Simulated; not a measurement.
# Ca3SbO, r2SCAN50: a self-consistent calculation at fixed positions

Program: an electronic-structure code (development build), plane waves with its own PAW datasets. The cell is a known structure type with other elements put in, at an estimated volume. It was generated, and needn't be a real material.

## Input

Lengths are in Å, energies in eV and positions fractional. Keys for the starting density, mixing and convergence are left out.

```yaml
crystal:
  lattice:
    - [4.854857, 0.0, 0.0]
    - [0.0, 4.854857, 0.0]
    - [0.0, 0.0, 4.854857]
  atoms:
    - { symbol: Ca, position: [0.5, 0.0, 0.0] }
    - { symbol: Ca, position: [0.0, 0.5, 0.0] }
    - { symbol: Ca, position: [0.0, 0.0, 0.5] }
    - { symbol: Sb, position: [0.5, 0.5, 0.5] }
    - { symbol: O, position: [0.0, 0.0, 0.0] }
kpoints:
  mp_grid: { grid: [2, 2, 2], shift: [0, 0, 0] }
magnetization:
  spin_polarized: false
scf:
  occupations: { method: fermi_dirac, width: 0.0679 }
hamiltonian:
  pseudopotentials: { kind: paw }
  xc: r2scan50
basis:
  ecutwfc: 500
```

## Result

The hybrid ran on the mesh above. Its free energy and density were then corrected to a 4×4×4 mesh, by adding the change that an r2SCAN run showed between the two meshes.

- Free energy: -12536.9415 eV per cell, -2507.3883 eV per atom (its zero depends on the PAW datasets)
- Valence electrons: 51
- k-points at the start of the run: 4
- Spin: not polarised

Electrons near each atom are the smooth valence density's integral over a sphere (radii in Å: Ca 1.40, Sb 1.40, O 0.95). The spheres may overlap, only waves up to 11 Å⁻¹ are summed, and the values aren't ionic charges.

| Atom | Electrons |
|---|---|
| Ca 1 | 8.43 |
| Ca 2 | 8.43 |
| Ca 3 | 8.43 |
| Sb 4 | 13.16 |
| O 5 | 5.73 |

Long-wave Fourier components of the smooth valence density, as its integral over the cell times exp(-iG·r), in electrons:

| h k l | d, Å | Re | Im |
|---|---|---|---|
| 0 0 1 | 4.855 | 0.88 | 0.00 |
| 0 1 0 | 4.855 | 0.88 | 0.00 |
| 1 0 0 | 4.855 | 0.88 | 0.00 |
| 0 1 1 | 3.433 | 8.62 | 0.00 |
| 0 1 -1 | 3.433 | 8.62 | 0.00 |
| 1 0 1 | 3.433 | 8.62 | 0.00 |
| 1 0 -1 | 3.433 | 8.62 | 0.00 |
| 1 1 0 | 3.433 | 8.62 | 0.00 |
| 1 -1 0 | 3.433 | 8.62 | 0.00 |
| 1 1 1 | 2.803 | -19.5 | 0.00 |
| 1 1 -1 | 2.803 | -19.5 | 0.00 |
| 1 -1 1 | 2.803 | -19.5 | 0.00 |
| 1 -1 -1 | 2.803 | -19.5 | 0.00 |
| 0 0 2 | 2.427 | 25.1 | 0.00 |

This state isn't known to be the ground state.
